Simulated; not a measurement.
# Al4Cu2Mg2, r2SCAN: a self-consistent calculation at fixed positions

Program: an electronic-structure code (development build), plane waves with its own PAW datasets. The cell matches entry 7222567 of the Crystallography Open Database, at 1.010 times its volume per atom.

## Input

Lengths are in Å, energies in eV and positions fractional. Keys for the starting density, mixing and convergence are left out.

```yaml
crystal:
  lattice:
    - [4.025584, 0.0, 0.0]
    - [2.012792, -4.648301, 0.0]
    - [0.0, 0.0, -7.148299]
  atoms:
    - { symbol: Al, position: [0.35577, 0.28846, 0.9444] }
    - { symbol: Al, position: [0.64423, 0.71154, 0.4444] }
    - { symbol: Al, position: [0.64423, 0.71154, 0.0556] }
    - { symbol: Al, position: [0.35577, 0.28846, 0.5556] }
    - { symbol: Cu, position: [0.78008, 0.43984, 0.75] }
    - { symbol: Cu, position: [0.21992, 0.56016, 0.25] }
    - { symbol: Mg, position: [0.0651, 0.8698, 0.75] }
    - { symbol: Mg, position: [0.9349, 0.1302, 0.25] }
kpoints:
  mp_grid: { grid: [5, 4, 3], shift: [0.0, 0.0, 0.5] }
magnetization:
  spin_polarized: false
scf:
  occupations: { method: fermi_dirac }
  lower_state_search: "off"
hamiltonian:
  pseudopotentials: { kind: paw }
  xc: r2scan
basis:
  ecutwfc: 500
```

## Result

- Free energy: -19278.4611 eV per cell, -2409.8076 eV per atom (its zero depends on the PAW datasets)
- Energy extrapolated to zero smearing: -19278.4296 eV per cell
- Valence electrons: 70
- k-points at the start of the run: 22
- Spin: not polarised

Electrons near each atom are the smooth valence density's integral over a sphere (radii in Å: Al 1.40, Cu 1.40, Mg 1.40). The spheres may overlap, only waves up to 11 Å⁻¹ are summed, and the values aren't ionic charges.

| Atom | Electrons |
|---|---|
| Al 1 | 2.16 |
| Al 2 | 2.16 |
| Al 3 | 2.16 |
| Al 4 | 2.16 |
| Cu 5 | 18.84 |
| Cu 6 | 18.84 |
| Mg 7 | 8.91 |
| Mg 8 | 8.91 |

Long-wave Fourier components of the smooth valence density, as its integral over the cell times exp(-iG·r), in electrons:

| h k l | d, Å | Re | Im |
|---|---|---|---|
| 0 1 0 | 4.648 | -21.4 | 0.00 |
| 0 1 1 | 3.897 | 1.93 | 0.00 |
| 0 1 -1 | 3.897 | -1.93 | 0.00 |
| 1 0 0 | 3.694 | 17.6 | 0.00 |
| 1 1 0 | 3.694 | 17.6 | 0.00 |
| 0 0 2 | 3.574 | -43.8 | 0.00 |
| 1 0 1 | 3.282 | -23.2 | 0.00 |
| 1 0 -1 | 3.282 | 23.2 | 0.00 |
| 1 1 1 | 3.282 | 23.2 | 0.00 |
| 1 1 -1 | 3.282 | -23.2 | 0.00 |
| 0 1 2 | 2.833 | 16.7 | 0.00 |
| 0 1 -2 | 2.833 | 16.7 | 0.00 |
| 1 0 2 | 2.569 | -17.4 | 0.00 |
| 1 0 -2 | 2.569 | -17.4 | 0.00 |

This state isn't known to be the ground state.
